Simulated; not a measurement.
# CsBeH3, PBE: a self-consistent calculation at fixed positions

Program: an electronic-structure code (development build), plane waves with its own PAW datasets. The cell is a known structure type with other elements put in, at an estimated volume. It was generated, and needn't be a real material.

## Input

Lengths are in Å, energies in eV and positions fractional. Keys for the starting density, mixing and convergence are left out.

```yaml
crystal:
  lattice:
    - [3.651592, 0.0, 0.0]
    - [0.0, 3.651592, 0.0]
    - [0.0, 0.0, 3.651592]
  atoms:
    - { symbol: Cs, position: [0.5, 0.5, 0.5] }
    - { symbol: Be, position: [0.0, 0.0, 0.0] }
    - { symbol: H, position: [0.0, 0.0, 0.5] }
    - { symbol: H, position: [0.5, 0.0, 0.0] }
    - { symbol: H, position: [0.0, 0.5, 0.0] }
kpoints:
  mp_grid: { grid: [5, 5, 5], shift: [0.0, 0.0, 0.0] }
magnetization:
  spin_polarized: false
scf:
  occupations: { method: fermi_dirac }
  lower_state_search: "off"
hamiltonian:
  pseudopotentials: { kind: paw }
  xc: pbe
basis:
  ecutwfc: 420
```

## Result

- Free energy: -5809.3635 eV per cell, -1161.8727 eV per atom (its zero depends on the PAW datasets)
- Energy extrapolated to zero smearing: -5809.3634 eV per cell
- Valence electrons: 14
- k-points at the start of the run: 10
- Spin: not polarised

Electrons near each atom are the smooth valence density's integral over a sphere (radii in Å: Cs 1.40, Be 1.31, H 0.66). The spheres may overlap, only waves up to 11 Å⁻¹ are summed, and the values aren't ionic charges.

| Atom | Electrons |
|---|---|
| Cs 1 | 6.89 |
| Be 2 | 1.69 |
| H 3 | 0.67 |
| H 4 | 0.67 |
| H 5 | 0.67 |

Long-wave Fourier components of the smooth valence density, as its integral over the cell times exp(-iG·r), in electrons:

| h k l | d, Å | Re | Im |
|---|---|---|---|
| 0 0 1 | 3.652 | -2.63 | 0.00 |
| 0 1 0 | 3.652 | -2.63 | 0.00 |
| 1 0 0 | 3.652 | -2.63 | 0.00 |
| 0 1 1 | 2.582 | 1.65 | 0.00 |
| 0 1 -1 | 2.582 | 1.65 | 0.00 |
| 1 0 1 | 2.582 | 1.65 | 0.00 |
| 1 0 -1 | 2.582 | 1.65 | 0.00 |
| 1 1 0 | 2.582 | 1.65 | 0.00 |
| 1 -1 0 | 2.582 | 1.65 | 0.00 |
| 1 1 1 | 2.108 | -2.39 | 0.00 |
| 1 1 -1 | 2.108 | -2.39 | 0.00 |
| 1 -1 1 | 2.108 | -2.39 | 0.00 |
| 1 -1 -1 | 2.108 | -2.39 | 0.00 |
| 0 0 2 | 1.826 | 1.41 | 0.00 |

This state isn't known to be the ground state.
